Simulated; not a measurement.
# ZrCs2Br6, PBE: a self-consistent calculation at fixed positions

Program: an electronic-structure code (development build), plane waves with its own PAW datasets. The cell is a known structure type with other elements put in, at an estimated volume. It was generated, and needn't be a real material.

## Input

Lengths are in Å, energies in eV and positions fractional. Keys for the starting density, mixing and convergence are left out.

```yaml
crystal:
  lattice:
    - [0.0, 5.329746, 5.329746]
    - [5.329746, 0.0, 5.329746]
    - [5.329746, 5.329746, 0.0]
  atoms:
    - { symbol: Zr, position: [0.0, 0.0, 0.0] }
    - { symbol: Cs, position: [0.25, 0.25, 0.25] }
    - { symbol: Cs, position: [0.75, 0.75, 0.75] }
    - { symbol: Br, position: [0.765, 0.235, 0.235] }
    - { symbol: Br, position: [0.235, 0.765, 0.235] }
    - { symbol: Br, position: [0.235, 0.765, 0.765] }
    - { symbol: Br, position: [0.765, 0.235, 0.765] }
    - { symbol: Br, position: [0.235, 0.235, 0.765] }
    - { symbol: Br, position: [0.765, 0.765, 0.235] }
kpoints:
  mp_grid: { grid: [3, 3, 3], shift: [0.0, 0.0, 0.0] }
magnetization:
  spin_polarized: false
scf:
  occupations: { method: fermi_dirac }
  lower_state_search: "off"
hamiltonian:
  pseudopotentials: { kind: paw }
  xc: pbe
basis:
  ecutwfc: 420
```

## Result

- Free energy: -32238.8112 eV per cell, -3582.0901 eV per atom (its zero depends on the PAW datasets)
- Energy extrapolated to zero smearing: -32238.8112 eV per cell
- Valence electrons: 72
- k-points at the start of the run: 4
- Spin: not polarised

Electrons near each atom are the smooth valence density's integral over a sphere (radii in Å: Zr 1.40, Cs 1.40, Br 1.40). The spheres may overlap, only waves up to 11 Å⁻¹ are summed, and the values aren't ionic charges.

| Atom | Electrons |
|---|---|
| Zr 1 | 10.26 |
| Cs 2 | 6.69 |
| Cs 3 | 6.69 |
| Br 4 | 6.18 |
| Br 5 | 6.18 |
| Br 6 | 6.18 |
| Br 7 | 6.18 |
| Br 8 | 6.18 |
| Br 9 | 6.18 |

Long-wave Fourier components of the smooth valence density, as its integral over the cell times exp(-iG·r), in electrons:

| h k l | d, Å | Re | Im |
|---|---|---|---|
| 0 0 1 | 6.154 | 12.9 | 0.00 |
| 0 1 0 | 6.154 | 12.9 | 0.00 |
| 1 0 0 | 6.154 | 12.9 | 0.00 |
| 1 1 1 | 6.154 | 12.9 | 0.00 |
| 0 1 1 | 5.330 | 7.90 | 0.00 |
| 1 0 1 | 5.330 | 7.90 | 0.00 |
| 1 1 0 | 5.330 | 7.90 | 0.00 |
| 0 1 -1 | 3.769 | 8.16 | 0.00 |
| 1 0 -1 | 3.769 | 8.16 | 0.00 |
| 1 1 2 | 3.769 | 8.16 | 0.00 |
| 1 -1 0 | 3.769 | 8.16 | 0.00 |
| 1 2 1 | 3.769 | 8.16 | 0.00 |
| 2 1 1 | 3.769 | 8.16 | 0.00 |
| 0 1 2 | 3.214 | 5.67 | 0.00 |

This state isn't known to be the ground state.
